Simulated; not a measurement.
# Mo2As4, r2SCAN: a self-consistent calculation at fixed positions

Program: an electronic-structure code (development build), plane waves with its own PAW datasets. The cell is strained, with displaced atoms. It was generated, and needn't be a real material.

## Input

Lengths are in Å, energies in eV and positions fractional. Keys for the starting density, mixing and convergence are left out.

```yaml
crystal:
  lattice:
    - [0.066916, 3.212252, -0.007533]
    - [4.49591, -1.514197, 0.056124]
    - [-0.794122, 1.606263, -6.733891]
  atoms:
    - { symbol: Mo, position: [0.863895, 0.397701, 0.694723] }
    - { symbol: Mo, position: [0.132319, 0.586172, 0.300535] }
    - { symbol: As, position: [0.158141, 0.262106, 0.986455] }
    - { symbol: As, position: [0.862538, 0.761031, 0.026194] }
    - { symbol: As, position: [0.614358, 0.811018, 0.61129] }
    - { symbol: As, position: [0.395895, 0.207946, 0.387635] }
kpoints:
  mp_grid: { grid: [6, 4, 3], shift: [0.5, 0.0, 0.5] }
magnetization:
  spin_polarized: false
scf:
  occupations: { method: fermi_dirac }
  lower_state_search: "off"
hamiltonian:
  pseudopotentials: { kind: paw }
  xc: r2scan
basis:
  ecutwfc: 500
```

## Result

- Free energy: -29394.5345 eV per cell, -4899.0891 eV per atom (its zero depends on the PAW datasets)
- Energy extrapolated to zero smearing: -29394.5014 eV per cell
- Valence electrons: 88
- k-points at the start of the run: 36
- Spin: not polarised

Electrons near each atom are the smooth valence density's integral over a sphere (radii in Å: Mo 1.40, As 1.40). The spheres may overlap, only waves up to 11 Å⁻¹ are summed, and the values aren't ionic charges.

| Atom | Electrons |
|---|---|
| Mo 1 | 12.84 |
| Mo 2 | 12.96 |
| As 3 | 14.45 |
| As 4 | 14.36 |
| As 5 | 14.32 |
| As 6 | 14.44 |

Long-wave Fourier components of the smooth valence density, as the integral over the cell of the density times exp(-iG·r), in electrons:

| h k l | d, Å | Re | Im |
|---|---|---|---|
| 0 0 1 | 6.720 | -1.80 | -1.27 |
| 0 1 0 | 4.486 | -9.78 | -1.35 |
| 0 1 -1 | 3.985 | 0.64 | -0.63 |
| 0 1 1 | 3.520 | -1.99 | 1.72 |
| 0 0 2 | 3.360 | 10.7 | -2.03 |
| 1 0 0 | 3.013 | 6.84 | -0.18 |
| 1 0 1 | 2.961 | 3.27 | -1.93 |
| 1 -1 1 | 2.944 | 5.25 | -1.17 |
| 1 -1 0 | 2.883 | 8.25 | 0.88 |
| 0 1 -2 | 2.880 | -7.44 | 1.40 |
| 1 0 -1 | 2.578 | 33.3 | -0.87 |
| 1 -1 2 | 2.542 | 36.3 | -0.28 |
| 0 1 2 | 2.532 | 25.7 | -1.26 |
| 1 0 2 | 2.482 | 21.3 | -2.20 |

This state isn't known to be the ground state.
